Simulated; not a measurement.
# Al4C3, PBE: a self-consistent calculation at fixed positions

Program: an electronic-structure code (development build), plane waves with its own PAW datasets. The cell is strained, with displaced atoms. It was generated, and needn't be a real material.

## Input

Lengths are in Å, energies in eV and positions fractional. Keys for the starting density, mixing and convergence are left out.

```yaml
crystal:
  lattice:
    - [-0.054084, -1.734176, 2.696706]
    - [0.611744, -1.571794, -2.691269]
    - [8.226127, 0.184467, -0.051522]
  atoms:
    - { symbol: Al, position: [0.302234, 0.572295, 0.115385] }
    - { symbol: C, position: [0.206186, 0.423985, 0.345849] }
    - { symbol: Al, position: [0.864754, 0.73429, 0.395335] }
    - { symbol: Al, position: [0.715578, 0.425155, 0.879599] }
    - { symbol: C, position: [0.804899, 0.596, 0.644908] }
    - { symbol: C, position: [0.998196, 0.006046, 0.998432] }
    - { symbol: Al, position: [0.125525, 0.277364, 0.618205] }
kpoints:
  mp_grid: { grid: [6, 6, 3], shift: [0.0, 0.5, 0.0] }
magnetization:
  spin_polarized: false
scf:
  occupations: { method: gaussian, width: 0.1616 }
  lower_state_search: "off"
hamiltonian:
  pseudopotentials: { kind: paw }
  xc: pbe
basis:
  ecutwfc: 420
```

## Result

- Free energy: -2902.4316 eV per cell, -414.6331 eV per atom (its zero depends on the PAW datasets)
- Energy extrapolated to zero smearing: -2902.4316 eV per cell
- Valence electrons: 24
- k-points at the start of the run: 54
- Spin: not polarised

Electrons near each atom are the smooth valence density's integral over a sphere (radii in Å: Al 1.40, C 1.06). The spheres may overlap, only waves up to 11 Å⁻¹ are summed, and the values aren't ionic charges.

| Atom | Electrons |
|---|---|
| Al 1 | 2.98 |
| C 2 | 4.24 |
| Al 3 | 3.46 |
| Al 4 | 2.98 |
| C 5 | 4.33 |
| C 6 | 4.02 |
| Al 7 | 3.49 |

Long-wave Fourier components of the smooth valence density, as its integral over the cell times exp(-iG·r), in electrons:

| h k l | d, Å | Re | Im |
|---|---|---|---|
| 0 0 1 | 8.071 | -0.93 | 0.09 |
| 0 0 2 | 4.035 | 1.71 | -0.04 |
| 1 0 0 | 2.862 | 4.39 | 0.02 |
| 0 1 1 | 2.805 | 3.10 | -0.16 |
| 0 1 0 | 2.787 | -2.57 | 0.17 |
| 1 0 1 | 2.747 | -2.82 | 0.10 |
| 1 -1 0 | 2.692 | 3.47 | 0.16 |
| 0 0 3 | 2.690 | 6.65 | 0.41 |
| 1 -1 -1 | 2.661 | -2.41 | 0.17 |
| 1 0 -1 | 2.651 | 4.60 | -0.25 |
| 0 1 2 | 2.531 | 4.93 | 0.02 |
| 0 1 -1 | 2.491 | 5.27 | -0.43 |
| 1 -1 1 | 2.458 | 4.40 | 0.28 |
| 1 0 2 | 2.399 | 4.64 | 0.12 |

This state isn't known to be the ground state.
